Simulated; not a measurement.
# Ba4P4Ag3Cd, r2SCAN: a self-consistent calculation at fixed positions

Program: an electronic-structure code (development build), plane waves with its own PAW datasets. The cell is a crystal's, with a point defect. It was generated, and needn't be a real material.

## Input

Lengths are in Å, energies in eV and positions fractional. Keys for the starting density, mixing and convergence are left out.

```yaml
crystal:
  lattice:
    - [6.746779, 3.934799, -0.186058]
    - [-2.164725, 3.788958, 0.039343]
    - [-0.221291, -0.03856, 8.694915]
  atoms:
    - { symbol: Ba, position: [0.976872, 0.982069, 0.997322] }
    - { symbol: Ba, position: [0.495725, 0.505958, 0.015159] }
    - { symbol: Ba, position: [0.968519, 0.030862, 0.450851] }
    - { symbol: Ba, position: [0.477652, 0.510155, 0.480702] }
    - { symbol: P, position: [0.140096, 0.531717, 0.237191] }
    - { symbol: P, position: [0.677505, 0.892766, 0.249032] }
    - { symbol: P, position: [0.338207, 0.026777, 0.745833] }
    - { symbol: P, position: [0.870515, 0.463722, 0.762633] }
    - { symbol: Ag, position: [0.143237, 0.451361, 0.784125] }
    - { symbol: Ag, position: [0.671585, 0.013002, 0.791319] }
    - { symbol: Ag, position: [0.337812, 0.041898, 0.242143] }
    - { symbol: Cd, position: [0.840186, 0.455123, 0.239822] }
kpoints:
  mp_grid: { grid: [3, 4, 2], shift: [0.5, 0.0, 0.0] }
magnetization:
  spin_polarized: false
scf:
  occupations: { method: fermi_dirac }
  lower_state_search: "off"
hamiltonian:
  pseudopotentials: { kind: paw }
  xc: r2scan
basis:
  ecutwfc: 500
```

## Result

- Free energy: -57979.6561 eV per cell, -4831.6380 eV per atom (its zero depends on the PAW datasets)
- Energy extrapolated to zero smearing: -57979.5901 eV per cell
- Valence electrons: 137
- k-points at the start of the run: 14
- Spin: not polarised

Electrons near each atom are the smooth valence density's integral over a sphere (radii in Å: Ba 1.40, P 1.39, Ag 1.40, Cd 1.40). The spheres may overlap, only waves up to 11 Å⁻¹ are summed, and the values aren't ionic charges.

| Atom | Electrons |
|---|---|
| Ba 1 | 7.51 |
| Ba 2 | 7.44 |
| Ba 3 | 7.49 |
| Ba 4 | 7.39 |
| P 5 | 4.66 |
| P 6 | 4.77 |
| P 7 | 4.45 |
| P 8 | 4.84 |
| Ag 9 | 18.42 |
| Ag 10 | 18.15 |
| Ag 11 | 18.14 |
| Cd 12 | 19.23 |

Long-wave Fourier components of the smooth valence density, as its integral over the cell times exp(-iG·r), in electrons:

| h k l | d, Å | Re | Im |
|---|---|---|---|
| 0 0 1 | 8.686 | 11.7 | -6.04 |
| 1 0 0 | 7.803 | 4.81 | 3.82 |
| 1 0 -1 | 5.949 | 0.72 | 0.65 |
| 1 0 1 | 5.671 | 1.53 | 3.08 |
| 0 1 0 | 4.363 | -0.69 | -12.9 |
| 0 0 2 | 4.343 | -50.3 | 14.1 |
| 0 1 1 | 3.928 | 0.88 | 1.11 |
| 2 0 0 | 3.902 | -9.03 | 6.04 |
| 1 0 -2 | 3.875 | -2.04 | -3.61 |
| 0 1 -1 | 3.871 | -0.26 | -1.77 |
| 1 1 0 | 3.824 | -20.4 | -2.46 |
| 1 -1 0 | 3.793 | -14.5 | 5.46 |
| 1 0 2 | 3.720 | -6.74 | 2.10 |
| 2 0 -1 | 3.625 | -45.1 | -6.58 |

This state isn't known to be the ground state.
